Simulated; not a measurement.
# OsNaH3Fe2As2Mn2, a composed functional: a self-consistent calculation at fixed positions

Program: an electronic-structure code (development build), plane waves with its own PAW datasets. The cell is a stack of two films. It was generated, and needn't be a real material.

## Input

Lengths are in Å, energies in eV and positions fractional. Keys for the starting density, mixing and convergence are left out.

```yaml
crystal:
  lattice:
    - [3.486429, 0.001446, 0.001456]
    - [0.001446, 3.492284, -0.000678]
    - [0.004215, -0.001963, 10.120038]
  atoms:
    - { symbol: Os, position: [0.250583, 0.509467, 0.235491] }
    - { symbol: Na, position: [0.731488, 0.055765, 0.093013] }
    - { symbol: H, position: [0.715669, 0.540746, 0.227018] }
    - { symbol: H, position: [0.239406, 0.045119, 0.230716] }
    - { symbol: H, position: [0.252491, 0.578795, 0.080379] }
    - { symbol: Fe, position: [0.960735, 0.447912, 0.880187] }
    - { symbol: Fe, position: [0.481009, 0.956276, 0.870258] }
    - { symbol: As, position: [0.007408, 0.946498, 0.714547] }
    - { symbol: As, position: [0.438291, 0.428621, 0.415845] }
    - { symbol: Mn, position: [0.944737, 0.89648, 0.477708] }
    - { symbol: Mn, position: [0.527006, 0.439128, 0.678946] }
kpoints:
  mp_grid: { grid: [5, 5, 2], shift: [0.0, 0.0, 0.0] }
magnetization:
  spin_polarized: false
scf:
  occupations: { method: fermi_dirac, width: 0.0117 }
  lower_state_search: "off"
hamiltonian:
  pseudopotentials: { kind: paw }
  xc:
    exchange: { pbe: { weight: 1.0, kappa: 0.976, mu: 0.1491 } }
    correlation: lyp
basis:
  ecutwfc: 420
```

## Result

- Free energy: -39086.4842 eV per cell, -3553.3167 eV per atom (its zero depends on the PAW datasets)
- Energy extrapolated to zero smearing: -39086.4807 eV per cell
- Valence electrons: 120
- k-points at the start of the run: 26
- Spin: not polarised

Electrons near each atom are the smooth valence density's integral over a sphere (radii in Å: Os 1.40, Na 1.40, H 0.66, Fe 1.40, As 1.40, Mn 1.40). The spheres may overlap, only waves up to 11 Å⁻¹ are summed, and the values aren't ionic charges.

| Atom | Electrons |
|---|---|
| Os 1 | 15.96 |
| Na 2 | 8.71 |
| H 3 | 0.79 |
| H 4 | 0.78 |
| H 5 | 0.75 |
| Fe 6 | 15.93 |
| Fe 7 | 16.07 |
| As 8 | 14.76 |
| As 9 | 15.26 |
| Mn 10 | 14.55 |
| Mn 11 | 14.73 |

Long-wave Fourier components of the smooth valence density, as its integral over the cell times exp(-iG·r), in electrons:

| h k l | d, Å | Re | Im |
|---|---|---|---|
| 0 0 1 | 10.120 | -4.51 | 17.4 |
| 0 0 2 | 5.060 | -11.7 | 16.4 |
| 0 1 0 | 3.492 | -5.35 | -0.63 |
| 1 0 0 | 3.486 | -1.07 | -1.53 |
| 0 0 3 | 3.373 | -14.2 | -5.59 |
| 0 1 -1 | 3.302 | 6.82 | -15.4 |
| 0 1 1 | 3.301 | 3.91 | 7.65 |
| 1 0 1 | 3.297 | -10.1 | 8.48 |
| 1 0 -1 | 3.296 | 10.5 | 0.41 |
| 0 1 -2 | 2.875 | 11.1 | 7.26 |
| 0 1 2 | 2.874 | 9.67 | -3.75 |
| 1 0 2 | 2.872 | 9.40 | 10.7 |
| 1 0 -2 | 2.870 | -2.36 | 13.1 |
| 0 0 4 | 2.530 | -10.1 | 26.7 |

This state isn't known to be the ground state.
